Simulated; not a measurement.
# Cs2Y2Zn2Te6, revPBE: a self-consistent calculation at fixed positions

Program: an electronic-structure code (development build), plane waves with its own PAW datasets. The cell is strained, with displaced atoms. It was generated, and needn't be a real material.

## Input

Lengths are in Å, energies in eV and positions fractional. Keys for the starting density, mixing and convergence are left out.

```yaml
crystal:
  lattice:
    - [4.194447, -0.054244, 0.151033]
    - [2.200555, -8.203169, 0.169529]
    - [-0.399763, 0.13063, -11.496762]
  atoms:
    - { symbol: Cs, position: [0.794913, 0.511928, 0.735234] }
    - { symbol: Cs, position: [0.260344, 0.472343, 0.260288] }
    - { symbol: "Y", position: [0.006441, 0.995316, 0.9927] }
    - { symbol: "Y", position: [0.023485, 0.003251, 0.493858] }
    - { symbol: Zn, position: [0.420606, 0.078122, 0.770343] }
    - { symbol: Zn, position: [0.474837, 0.951139, 0.249907] }
    - { symbol: Te, position: [0.445113, 0.218026, 0.944112] }
    - { symbol: Te, position: [0.642926, 0.746571, 0.440721] }
    - { symbol: Te, position: [0.625195, 0.755124, 0.05455] }
    - { symbol: Te, position: [0.372132, 0.271438, 0.548618] }
    - { symbol: Te, position: [0.061153, 0.89764, 0.755672] }
    - { symbol: Te, position: [0.974619, 0.110965, 0.264031] }
kpoints:
  mp_grid: { grid: [5, 3, 2], shift: [0.0, 0.0, 0.0] }
magnetization:
  spin_polarized: false
scf:
  occupations: { method: fermi_dirac, width: 0.0589 }
  lower_state_search: "off"
hamiltonian:
  pseudopotentials: { kind: paw }
  xc: revpbe
basis:
  ecutwfc: 420
```

## Result

- Free energy: -67635.1300 eV per cell, -5636.2608 eV per atom (its zero depends on the PAW datasets)
- Energy extrapolated to zero smearing: -67635.1299 eV per cell
- Valence electrons: 160
- k-points at the start of the run: 16
- Spin: not polarised

Electrons near each atom are the smooth valence density's integral over a sphere (radii in Å: Cs 1.40, Y 1.40, Zn 1.40, Te 1.40). The spheres may overlap, only waves up to 11 Å⁻¹ are summed, and the values aren't ionic charges.

| Atom | Electrons |
|---|---|
| Cs 1 | 6.71 |
| Cs 2 | 6.72 |
| Y 3 | 9.02 |
| Y 4 | 8.86 |
| Zn 5 | 11.56 |
| Zn 6 | 11.56 |
| Te 7 | 14.46 |
| Te 8 | 14.23 |
| Te 9 | 14.24 |
| Te 10 | 14.20 |
| Te 11 | 14.36 |
| Te 12 | 14.49 |

Long-wave Fourier components of the smooth valence density, as its integral over the cell times exp(-iG·r), in electrons:

| h k l | d, Å | Re | Im |
|---|---|---|---|
| 0 0 1 | 11.473 | -0.69 | -0.84 |
| 0 1 0 | 8.173 | 49.3 | -2.73 |
| 0 1 -1 | 6.725 | -1.19 | 1.47 |
| 0 1 1 | 6.590 | 15.1 | 1.51 |
| 0 0 2 | 5.737 | -1.11 | 8.72 |
| 0 1 -2 | 4.744 | -13.6 | -6.57 |
| 0 1 2 | 4.649 | -8.68 | 10.4 |
| 0 2 0 | 4.086 | -4.14 | -2.91 |
| 1 1 0 | 4.079 | -16.3 | -4.66 |
| 1 0 0 | 4.031 | -15.5 | -5.08 |
| 1 1 -1 | 3.936 | 15.9 | 0.72 |
| 1 0 -1 | 3.880 | -15.3 | 2.01 |
| 0 2 -1 | 3.876 | 6.60 | -4.94 |
| 0 0 3 | 3.824 | -0.09 | -0.43 |

This state isn't known to be the ground state.
